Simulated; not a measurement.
# MnCd15S16, PBE +U: a self-consistent calculation at fixed positions

Program: an electronic-structure code (development build), plane waves with its own PAW datasets. The cell is a crystal's, with a point defect. It was generated, and needn't be a real material.

## Input

Lengths are in Å, energies in eV and positions fractional. Keys for the starting density, mixing and convergence are left out.

```yaml
crystal:
  lattice:
    - [-5.81734994, 5.81734994, 5.81734994]
    - [5.81734994, -5.81734994, 5.81734994]
    - [5.81734994, 5.81734994, -5.81734994]
  atoms:
    - { symbol: Mn, position: [0.0, 0.0, 0.0], spin: 3.0 }
    - { symbol: Cd, position: [0.0, 0.25, 0.75] }
    - { symbol: Cd, position: [0.0, 0.5, 0.5] }
    - { symbol: Cd, position: [0.0, 0.75, 0.25] }
    - { symbol: Cd, position: [0.25, 0.0, 0.75] }
    - { symbol: Cd, position: [0.25, 0.25, 0.5] }
    - { symbol: Cd, position: [0.25, 0.5, 0.25] }
    - { symbol: Cd, position: [0.25, 0.75, 0.0] }
    - { symbol: Cd, position: [0.5, 0.0, 0.5] }
    - { symbol: Cd, position: [0.5, 0.25, 0.25] }
    - { symbol: Cd, position: [0.5, 0.5, 0.0] }
    - { symbol: Cd, position: [0.5, 0.75, 0.75] }
    - { symbol: Cd, position: [0.75, 0.0, 0.25] }
    - { symbol: Cd, position: [0.75, 0.25, 0.0] }
    - { symbol: Cd, position: [0.75, 0.5, 0.75] }
    - { symbol: Cd, position: [0.75, 0.75, 0.5] }
    - { symbol: S, position: [0.25, 0.25, 0.25] }
    - { symbol: S, position: [0.25, 0.5, 0.0] }
    - { symbol: S, position: [0.25, 0.75, 0.75] }
    - { symbol: S, position: [0.25, 0.0, 0.5] }
    - { symbol: S, position: [0.5, 0.25, 0.0] }
    - { symbol: S, position: [0.5, 0.5, 0.75] }
    - { symbol: S, position: [0.5, 0.75, 0.5] }
    - { symbol: S, position: [0.5, 0.0, 0.25] }
    - { symbol: S, position: [0.75, 0.25, 0.75] }
    - { symbol: S, position: [0.75, 0.5, 0.5] }
    - { symbol: S, position: [0.75, 0.75, 0.25] }
    - { symbol: S, position: [0.75, 0.0, 0.0] }
    - { symbol: S, position: [0.0, 0.25, 0.5] }
    - { symbol: S, position: [0.0, 0.5, 0.25] }
    - { symbol: S, position: [0.0, 0.75, 0.0] }
    - { symbol: S, position: [0.0, 0.0, 0.75] }
kpoints:
  mp_grid: { grid: [3, 3, 3], shift: [0.0, 0.0, 0.0] }
magnetization:
  spin_polarized: true
scf:
  occupations: { method: fermi_dirac, width: 0.0547 }
hamiltonian:
  pseudopotentials: { kind: paw }
  xc: pbe
  hubbard:
    projectors: all-electron-ortho-atomic
    sites: [{ species: Mn, l: d, u_eff: 4.49 }]
basis:
  ecutwfc: 420
total_charge: 2
```

## Result

- Free energy: -142181.6287 eV per cell, -4443.1759 eV per atom (its zero depends on the PAW datasets)
- Energy extrapolated to zero smearing: -142181.5753 eV per cell
- Valence electrons: 409
- k-points at the start of the run: 4
- Spin: collinear

Electrons near each atom are the smooth valence density's integral over a sphere (radii in Å: Mn 1.40, Cd 1.40, S 1.32). The spheres may overlap, only waves up to 11 Å⁻¹ are summed, and the values aren't ionic charges. The spin moments are the program's own, from other spheres that don't overlap.

| Atom | Electrons | Spin moment, μB |
|---|---|---|
| Mn 1 | 13.81 | 4.42 |
| Cd 2 | 18.76 | 0.00 |
| Cd 3 | 18.76 | 0.00 |
| Cd 4 | 18.76 | 0.00 |
| Cd 5 | 18.76 | 0.00 |
| Cd 6 | 18.76 | 0.00 |
| Cd 7 | 18.76 | 0.00 |
| Cd 8 | 18.76 | 0.00 |
| Cd 9 | 18.76 | 0.00 |
| Cd 10 | 18.76 | 0.00 |
| Cd 11 | 18.76 | 0.00 |
| Cd 12 | 18.76 | 0.00 |
| Cd 13 | 18.76 | 0.00 |
| Cd 14 | 18.76 | 0.00 |
| Cd 15 | 18.76 | 0.00 |
| Cd 16 | 18.76 | 0.00 |
| S 17 | 5.35 | -0.04 |
| S 18 | 5.34 | -0.01 |
| S 19 | 5.34 | -0.01 |
| S 20 | 5.34 | -0.01 |
| S 21 | 5.34 | -0.01 |
| S 22 | 5.34 | -0.01 |
| S 23 | 5.34 | -0.01 |
| S 24 | 5.34 | -0.01 |
| S 25 | 5.34 | -0.01 |
| S 26 | 5.34 | -0.01 |
| S 27 | 5.34 | -0.01 |
| S 28 | 5.35 | -0.04 |
| S 29 | 5.34 | -0.01 |
| S 30 | 5.34 | -0.01 |
| S 31 | 5.35 | -0.04 |
| S 32 | 5.35 | -0.04 |

Eigenvalues of the Hubbard occupation matrices (spin up; spin down):

- Mn 1 3d: 0.99 0.99 0.99 1.00 1.00; 0.02 0.02 0.06 0.06 0.06

Long-wave Fourier components of the smooth valence density, as its integral over the cell times exp(-iG·r), in electrons:

| h k l | d, Å | Re | Im |
|---|---|---|---|
| 1 0 -1 | 8.227 | -4.72 | 0.00 |
| 1 -1 0 | 8.227 | -4.72 | 0.00 |
| 0 0 1 | 8.227 | -4.72 | 0.00 |
| 0 1 0 | 8.227 | -4.72 | 0.00 |
| 0 1 -1 | 8.227 | -4.72 | 0.00 |
| 1 0 0 | 8.227 | -4.72 | 0.00 |
| 1 -1 -1 | 5.817 | -4.45 | 0.00 |
| 1 1 -1 | 5.817 | -4.45 | 0.00 |
| 1 -1 1 | 5.817 | -4.45 | 0.00 |
| 2 0 -1 | 4.750 | -4.20 | -0.01 |
| 2 -1 0 | 4.750 | -4.20 | -0.01 |
| 2 -1 -1 | 4.750 | -4.20 | -0.01 |
| 0 1 1 | 4.750 | -4.20 | 0.01 |
| 0 1 -2 | 4.750 | -4.20 | 0.01 |

This state isn't known to be the ground state.
